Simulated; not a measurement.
# Pd6SeNi, a composed functional: a self-consistent calculation at fixed positions

Program: an electronic-structure code (development build), plane waves with its own PAW datasets. The cell is a crystal's, with a point defect. It was generated, and needn't be a real material.

## Input

Lengths are in Å, energies in eV and positions fractional. Keys for the starting density, mixing and convergence are left out.

```yaml
crystal:
  lattice:
    - [3.984104, -0.047467, 0.028002]
    - [-0.047467, 3.969387, 0.023732]
    - [0.049182, 0.041682, 7.064806]
  atoms:
    - { symbol: Pd, position: [0.503103, 0.995262, 0.727217] }
    - { symbol: Pd, position: [0.00896, 0.485017, 0.732118] }
    - { symbol: Pd, position: [0.499245, 0.997027, 0.280269] }
    - { symbol: Pd, position: [0.97638, 0.4956, 0.281694] }
    - { symbol: Pd, position: [0.006948, 0.012777, 0.994362] }
    - { symbol: Pd, position: [0.501173, 0.488204, 0.998448] }
    - { symbol: Se, position: [0.998667, 0.001503, 0.494949] }
    - { symbol: Ni, position: [0.471536, 0.451106, 0.592413] }
kpoints:
  mp_grid: { grid: [5, 5, 3], shift: [0.0, 0.5, 0.5] }
magnetization:
  spin_polarized: false
scf:
  occupations: { method: fermi_dirac }
  lower_state_search: "off"
hamiltonian:
  pseudopotentials: { kind: paw }
  xc: { exchange: { rpbe: 0.2, rpw86: 0.8 }, correlation: pbesol }
basis:
  ecutwfc: 420
```

## Result

- Free energy: -53481.3726 eV per cell, -6685.1716 eV per atom (its zero depends on the PAW datasets)
- Energy extrapolated to zero smearing: -53481.2506 eV per cell
- Valence electrons: 142
- k-points at the start of the run: 38
- Spin: not polarised

Electrons near each atom are the smooth valence density's integral over a sphere (radii in Å: Pd 1.40, Se 1.40, Ni 1.38). The spheres may overlap, only waves up to 11 Å⁻¹ are summed, and the values aren't ionic charges.

| Atom | Electrons |
|---|---|
| Pd 1 | 17.91 |
| Pd 2 | 17.85 |
| Pd 3 | 17.44 |
| Pd 4 | 17.44 |
| Pd 5 | 17.37 |
| Pd 6 | 17.37 |
| Se 7 | 15.42 |
| Ni 8 | 18.75 |

Long-wave Fourier components of the smooth valence density, as its integral over the cell times exp(-iG·r), in electrons:

| h k l | d, Å | Re | Im |
|---|---|---|---|
| 0 0 1 | 7.064 | -6.37 | 9.92 |
| 1 0 0 | 3.983 | -2.66 | -1.63 |
| 0 1 0 | 3.968 | -1.96 | -7.88 |
| 0 0 2 | 3.532 | -5.63 | -8.15 |
| 1 0 1 | 3.491 | 4.21 | -6.40 |
| 0 1 1 | 3.478 | 2.69 | -5.75 |
| 1 0 -1 | 3.449 | -3.22 | 8.91 |
| 0 1 -1 | 3.442 | -3.61 | 9.50 |
| 1 -1 0 | 2.845 | 1.48 | -0.98 |
| 1 1 0 | 2.778 | 0.09 | 2.81 |
| 1 0 2 | 2.661 | 2.24 | 11.3 |
| 0 1 2 | 2.654 | 1.58 | 9.05 |
| 1 -1 1 | 2.641 | 4.74 | 7.66 |
| 1 -1 -1 | 2.638 | 9.22 | -6.26 |

This state isn't known to be the ground state.
